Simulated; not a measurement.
# Pt3In4Li4, PBE: a self-consistent calculation at fixed positions

Program: an electronic-structure code (development build), plane waves with its own PAW datasets. The cell is a known structure type with other elements put in, at an estimated volume. It was generated, and needn't be a real material.

## Input

Lengths are in Å, energies in eV and positions fractional. Keys for the starting density, mixing and convergence are left out.

```yaml
crystal:
  lattice:
    - [0.0, 6.748776, 0.0]
    - [4.352358, 0.0, 0.0]
    - [2.176179, 3.374388, -7.231458]
  atoms:
    - { symbol: Pt, position: [0.0, 0.0, 0.0] }
    - { symbol: Pt, position: [0.3698, 0.8698, 0.2604] }
    - { symbol: Pt, position: [0.6302, 0.1302, 0.7396] }
    - { symbol: In, position: [0.686, 0.5, 0.0] }
    - { symbol: In, position: [0.314, 0.5, 0.0] }
    - { symbol: In, position: [0.21366, 0.21366, 0.57268] }
    - { symbol: In, position: [0.78634, 0.78634, 0.42732] }
    - { symbol: Li, position: [0.6396, 0.3293, 0.3414] }
    - { symbol: Li, position: [0.019, 0.3293, 0.3414] }
    - { symbol: Li, position: [0.3604, 0.6707, 0.6586] }
    - { symbol: Li, position: [0.981, 0.6707, 0.6586] }
kpoints:
  mp_grid: { grid: [3, 4, 3], shift: [0.0, 0.0, 0.0] }
magnetization:
  spin_polarized: false
scf:
  occupations: { method: fermi_dirac }
  lower_state_search: "off"
hamiltonian:
  pseudopotentials: { kind: paw }
  xc: pbe
basis:
  ecutwfc: 420
```

## Result

- Free energy: -60779.1480 eV per cell, -5525.3771 eV per atom (its zero depends on the PAW datasets)
- Energy extrapolated to zero smearing: -60779.0558 eV per cell
- Valence electrons: 118
- k-points at the start of the run: 14
- Spin: not polarised

Electrons near each atom are the smooth valence density's integral over a sphere (radii in Å: Pt 1.40, In 1.40, Li 1.40). The spheres may overlap, only waves up to 11 Å⁻¹ are summed, and the values aren't ionic charges.

| Atom | Electrons |
|---|---|
| Pt 1 | 16.64 |
| Pt 2 | 16.68 |
| Pt 3 | 16.68 |
| In 4 | 11.49 |
| In 5 | 11.49 |
| In 6 | 11.47 |
| In 7 | 11.47 |
| Li 8 | 2.88 |
| Li 9 | 2.88 |
| Li 10 | 2.88 |
| Li 11 | 2.88 |

Long-wave Fourier components of the smooth valence density, as its integral over the cell times exp(-iG·r), in electrons:

| h k l | d, Å | Re | Im |
|---|---|---|---|
| 0 0 1 | 7.231 | 10.9 | 0.00 |
| 1 0 0 | 6.116 | -7.70 | 0.00 |
| 1 0 1 | 6.116 | -7.70 | 0.00 |
| 0 1 0 | 4.168 | 13.7 | 0.00 |
| 0 1 1 | 4.168 | 13.7 | 0.00 |
| 1 0 2 | 3.923 | 12.0 | 0.00 |
| 1 0 -1 | 3.923 | 12.0 | 0.00 |
| 1 1 1 | 3.658 | 8.65 | 0.00 |
| 1 -1 0 | 3.658 | 8.65 | 0.00 |
| 0 0 2 | 3.616 | 12.3 | 0.00 |
| 2 0 1 | 3.374 | 35.4 | 0.00 |
| 1 1 0 | 3.264 | 6.65 | 0.00 |
| 1 1 2 | 3.264 | 6.66 | 0.00 |
| 1 -1 1 | 3.264 | 6.65 | 0.00 |

This state isn't known to be the ground state.
